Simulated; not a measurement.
# Ge6Ta3, a composed functional: a self-consistent calculation at fixed positions

Program: an electronic-structure code (development build), plane waves with its own PAW datasets. The cell is strained, with displaced atoms. It was generated, and needn't be a real material.

## Input

Lengths are in Å, energies in eV and positions fractional. Keys for the starting density, mixing and convergence are left out.

```yaml
crystal:
  lattice:
    - [2.481838, 4.331612, -0.012357]
    - [-2.558996, 4.376159, -0.003754]
    - [-0.011725, -0.012677, 6.887064]
  atoms:
    - { symbol: Ge, position: [0.163742, 0.167663, 0.504163] }
    - { symbol: Ge, position: [0.82152, 0.326028, 0.83827] }
    - { symbol: Ge, position: [0.690569, 0.143659, 0.15637] }
    - { symbol: Ge, position: [0.834074, 0.845835, 0.514673] }
    - { symbol: Ge, position: [0.150039, 0.660446, 0.842603] }
    - { symbol: Ge, position: [0.350211, 0.807936, 0.157135] }
    - { symbol: Ta, position: [0.522578, 0.517127, 0.516979] }
    - { symbol: Ta, position: [0.497061, 0.991042, 0.839186] }
    - { symbol: Ta, position: [0.97616, 0.501491, 0.138075] }
kpoints:
  mp_grid: { grid: [3, 3, 2], shift: [0, 0, 0] }
magnetization:
  spin_polarized: false
scf:
  occupations: { method: fermi_dirac }
hamiltonian:
  pseudopotentials: { kind: paw }
  xc:
    exchange: pbe
    correlation: pbe
    exx: { coeff: 0.449, omega: 0.131 }
basis:
  ecutwfc: 420
```

## Result

The hybrid ran on the mesh above. Its free energy and density were then corrected to a 4×4×3 mesh, by adding the change that a PBE run showed between the two meshes.

- Free energy: -55581.0624 eV per cell, -6175.6736 eV per atom (its zero depends on the PAW datasets)
- Valence electrons: 123
- k-points at the start of the run: 10
- Spin: not polarised

Electrons near each atom are the smooth valence density's integral over a sphere (radii in Å: Ge 1.40, Ta 1.40). The spheres may overlap, only waves up to 11 Å⁻¹ are summed, and the values aren't ionic charges.

| Atom | Electrons |
|---|---|
| Ge 1 | 12.97 |
| Ge 2 | 13.30 |
| Ge 3 | 13.05 |
| Ge 4 | 13.02 |
| Ge 5 | 13.23 |
| Ge 6 | 13.09 |
| Ta 7 | 11.06 |
| Ta 8 | 11.17 |
| Ta 9 | 11.17 |

Long-wave Fourier components of the smooth valence density, as its integral over the cell times exp(-iG·r), in electrons:

| h k l | d, Å | Re | Im |
|---|---|---|---|
| 0 0 1 | 6.887 | 4.49 | 3.93 |
| 0 1 0 | 4.396 | 2.86 | 2.33 |
| 1 1 0 | 4.353 | 3.38 | -2.14 |
| 1 0 0 | 4.329 | 3.38 | 5.04 |
| 0 1 1 | 3.707 | -3.42 | -4.14 |
| 0 1 -1 | 3.704 | -5.20 | 5.68 |
| 1 1 -1 | 3.686 | 5.99 | 2.81 |
| 1 1 1 | 3.674 | 2.79 | 0.73 |
| 1 0 -1 | 3.673 | -2.26 | -4.04 |
| 1 0 1 | 3.657 | -1.46 | 5.30 |
| 0 0 2 | 3.443 | 6.69 | -5.04 |
| 0 1 2 | 2.712 | 5.05 | -5.71 |
| 0 1 -2 | 2.709 | 0.56 | 5.49 |
| 1 1 -2 | 2.706 | -6.48 | -0.41 |

This state isn't known to be the ground state.
